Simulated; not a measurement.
# Rh3Hf, PBE: a self-consistent calculation at fixed positions

Program: an electronic-structure code (development build), plane waves with its own PAW datasets. The cell is strained, with displaced atoms. It was generated, and needn't be a real material.

## Input

Lengths are in Å, energies in eV and positions fractional. Keys for the starting density, mixing and convergence are left out.

```yaml
crystal:
  lattice:
    - [3.908463, -0.056101, -0.004763]
    - [-0.056101, 3.775308, 0.057418]
    - [-0.004763, 0.057418, 3.900021]
  atoms:
    - { symbol: Rh, position: [0.011096, 0.481719, 0.553516] }
    - { symbol: Rh, position: [0.502697, 0.040962, 0.471186] }
    - { symbol: Rh, position: [0.513589, 0.52285, 0.996856] }
    - { symbol: Hf, position: [0.051185, 0.943169, 0.032766] }
kpoints:
  mp_grid: { grid: [5, 5, 5], shift: [0.5, 0.0, 0.5] }
magnetization:
  spin_polarized: false
scf:
  occupations: { method: fermi_dirac }
  lower_state_search: "off"
hamiltonian:
  pseudopotentials: { kind: paw }
  xc: pbe
basis:
  ecutwfc: 420
```

## Result

- Free energy: -34931.6848 eV per cell, -8732.9212 eV per atom (its zero depends on the PAW datasets)
- Energy extrapolated to zero smearing: -34931.6263 eV per cell
- Valence electrons: 77
- k-points at the start of the run: 63
- Spin: not polarised

Electrons near each atom are the smooth valence density's integral over a sphere (radii in Å: Rh 1.40, Hf 1.40). The spheres may overlap, only waves up to 11 Å⁻¹ are summed, and the values aren't ionic charges.

| Atom | Electrons |
|---|---|
| Rh 1 | 16.62 |
| Rh 2 | 16.62 |
| Rh 3 | 16.68 |
| Hf 4 | 24.53 |

Long-wave Fourier components of the smooth valence density, as its integral over the cell times exp(-iG·r), in electrons:

| h k l | d, Å | Re | Im |
|---|---|---|---|
| 1 0 0 | 3.907 | 6.30 | -5.99 |
| 0 0 1 | 3.899 | 7.83 | -1.96 |
| 0 1 0 | 3.773 | 5.81 | 4.14 |
| 1 0 -1 | 2.762 | 6.58 | -5.47 |
| 1 0 1 | 2.757 | 4.93 | -2.05 |
| 1 -1 0 | 2.755 | 3.27 | -10.3 |
| 0 1 1 | 2.753 | 6.13 | 2.28 |
| 1 1 0 | 2.675 | 6.49 | 0.55 |
| 0 1 -1 | 2.672 | 4.01 | 18.5 |
| 1 -1 -1 | 2.275 | 36.2 | -4.34 |
| 1 1 1 | 2.227 | 36.1 | -6.86 |
| 1 -1 1 | 2.226 | 30.1 | -10.6 |
| 1 1 -1 | 2.186 | 34.2 | 0.82 |
| 2 0 0 | 1.954 | 28.5 | -9.24 |

This state isn't known to be the ground state.
